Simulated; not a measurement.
# Zn2Fe4O8, PBE +U: a self-consistent calculation at fixed positions

Program: an electronic-structure code (development build), plane waves with its own PAW datasets. The cell matches entry 1010130 of the Crystallography Open Database, at 0.974 times its volume per atom.

## Input

Lengths are in Å, energies in eV and positions fractional. Keys for the starting density, mixing and convergence are left out.

```yaml
crystal:
  lattice:
    - [0.0, 4.13887965, 4.13887965]
    - [4.13887965, 0.0, 4.13887965]
    - [4.13887965, 4.13887965, 0.0]
  atoms:
    - { symbol: Zn, position: [0.0, 0.0, 0.0] }
    - { symbol: Zn, position: [0.25, 0.25, 0.25] }
    - { symbol: Fe, position: [0.625, 0.625, 0.625], spin: 4.0 }
    - { symbol: Fe, position: [0.125, 0.625, 0.625], spin: 4.0 }
    - { symbol: Fe, position: [0.625, 0.625, 0.125], spin: 4.0 }
    - { symbol: Fe, position: [0.625, 0.125, 0.625], spin: 4.0 }
    - { symbol: O, position: [0.375, 0.375, 0.375] }
    - { symbol: O, position: [0.375, 0.875, 0.875] }
    - { symbol: O, position: [0.375, 0.375, 0.875] }
    - { symbol: O, position: [0.875, 0.375, 0.875] }
    - { symbol: O, position: [0.875, 0.375, 0.375] }
    - { symbol: O, position: [0.875, 0.875, 0.875] }
    - { symbol: O, position: [0.375, 0.875, 0.375] }
    - { symbol: O, position: [0.875, 0.875, 0.375] }
kpoints:
  mp_grid: { grid: [4, 4, 4], shift: [0.0, 0.0, 0.0] }
magnetization:
  spin_polarized: true
scf:
  occupations: { method: methfessel_paxton, width: 0.1104 }
hamiltonian:
  pseudopotentials: { kind: paw }
  xc: pbe
  hubbard:
    projectors: atomic
    sites: [{ species: Fe, l: d, u: 5.57, j: 0.49 }]
basis:
  ecutwfc: 420
```

## Result

- Free energy: -29085.6015 eV per cell, -2077.5430 eV per atom (its zero depends on the PAW datasets)
- Energy extrapolated to zero smearing: -29085.6015 eV per cell
- Valence electrons: 136
- k-points at the start of the run: 8
- Spin: collinear
- Total spin moment of the cell: about 20.0 μB

Electrons near each atom are the smooth valence density's integral over a sphere (radii in Å: Zn 1.40, Fe 1.40, O 0.95). The spheres may overlap, only waves up to 11 Å⁻¹ are summed, and the values aren't ionic charges. The spin moments are the program's own, from other spheres that don't overlap.

| Atom | Electrons | Spin moment, μB |
|---|---|---|
| Zn 1 | 13.14 | 0.08 |
| Zn 2 | 13.14 | 0.08 |
| Fe 3 | 15.61 | 3.90 |
| Fe 4 | 15.61 | 3.90 |
| Fe 5 | 15.61 | 3.90 |
| Fe 6 | 15.61 | 3.90 |
| O 7 | 5.76 | 0.31 |
| O 8 | 5.76 | 0.31 |
| O 9 | 5.76 | 0.31 |
| O 10 | 5.76 | 0.31 |
| O 11 | 5.76 | 0.31 |
| O 12 | 5.76 | 0.31 |
| O 13 | 5.76 | 0.31 |
| O 14 | 5.76 | 0.31 |

Long-wave Fourier components of the smooth valence density, as its integral over the cell times exp(-iG·r), in electrons:

| h k l | d, Å | Re | Im |
|---|---|---|---|
| 0 0 1 | 4.779 | -8.95 | 8.95 |
| 0 1 0 | 4.779 | -8.95 | 8.95 |
| 1 0 0 | 4.779 | -8.95 | 8.95 |
| 1 1 1 | 4.779 | -8.95 | -8.95 |
| 0 1 -1 | 2.927 | 16.5 | 0.00 |
| 1 0 -1 | 2.927 | 16.5 | 0.00 |
| 1 1 2 | 2.927 | 16.5 | 0.00 |
| 1 2 1 | 2.927 | 16.5 | 0.00 |
| 1 -1 0 | 2.927 | 16.5 | 0.00 |
| 2 1 1 | 2.927 | 16.5 | 0.00 |
| 0 1 2 | 2.496 | 21.7 | 21.7 |
| 0 2 1 | 2.496 | 21.7 | 21.7 |
| 1 0 2 | 2.496 | 21.7 | 21.7 |
| 1 1 -1 | 2.496 | 21.7 | -21.7 |

This state isn't known to be the ground state.
